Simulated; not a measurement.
# S2IrNiTiSb, PBE: a self-consistent calculation at fixed positions

Program: an electronic-structure code (development build), plane waves with its own PAW datasets. The cell is a stack of two films. It was generated, and needn't be a real material.

## Input

Lengths are in Å, energies in eV and positions fractional. Keys for the starting density, mixing and convergence are left out.

```yaml
crystal:
  lattice:
    - [4.447045, -0.00138, 0.000461]
    - [-0.001179, 3.798897, 0.000606]
    - [0.000721, 0.001109, 6.958431]
  atoms:
    - { symbol: S, position: [0.374483, 0.177849, 0.053832] }
    - { symbol: S, position: [0.90319, 0.647082, 0.227442] }
    - { symbol: Ir, position: [0.676297, 0.164635, 0.329395] }
    - { symbol: Ni, position: [0.473718, 0.315048, 0.586526] }
    - { symbol: Ti, position: [0.97604, 0.305141, 0.816068] }
    - { symbol: Sb, position: [0.406873, 0.773962, 0.801233] }
kpoints:
  mp_grid: { grid: [4, 5, 3], shift: [0.5, 0.0, 0.5] }
magnetization:
  spin_polarized: true
  magnetic_field: 9.57
scf:
  occupations: { method: fermi_dirac }
hamiltonian:
  pseudopotentials: { kind: paw }
  xc: pbe
basis:
  ecutwfc: 420
```

## Result

- Free energy: -28560.5782 eV per cell, -4760.0964 eV per atom (its zero depends on the PAW datasets)
- Energy extrapolated to zero smearing: -28560.4856 eV per cell
- Valence electrons: 74
- k-points at the start of the run: 30
- Spin: collinear, with every site's spin moment under 0.01 μB

Electrons near each atom are the smooth valence density's integral over a sphere (radii in Å: S 1.32, Ir 1.40, Ni 1.38, Ti 1.40, Sb 1.40). The spheres may overlap, only waves up to 11 Å⁻¹ are summed, and the values aren't ionic charges.

| Atom | Electrons |
|---|---|
| S 1 | 5.54 |
| S 2 | 5.48 |
| Ir 3 | 16.31 |
| Ni 4 | 18.30 |
| Ti 5 | 10.78 |
| Sb 6 | 13.48 |

Long-wave Fourier components of the smooth valence density, as its integral over the cell times exp(-iG·r), in electrons:

| h k l | d, Å | Re | Im |
|---|---|---|---|
| 0 0 1 | 6.958 | -7.79 | 11.0 |
| 1 0 0 | 4.447 | -21.2 | 3.57 |
| 0 1 0 | 3.799 | -1.78 | -22.0 |
| 1 0 1 | 3.748 | 29.8 | -12.0 |
| 1 0 -1 | 3.747 | -2.28 | -0.77 |
| 0 0 2 | 3.479 | -13.4 | 5.59 |
| 0 1 1 | 3.335 | 0.35 | 5.99 |
| 0 1 -1 | 3.334 | 4.75 | 21.0 |
| 1 -1 0 | 2.889 | -10.6 | -2.83 |
| 1 1 0 | 2.888 | 6.02 | 7.89 |
| 1 0 2 | 2.740 | -12.8 | 4.61 |
| 1 0 -2 | 2.740 | 1.50 | -14.1 |
| 1 -1 -1 | 2.668 | 3.38 | 7.71 |
| 1 -1 1 | 2.668 | -11.5 | 14.2 |

This state isn't known to be the ground state.
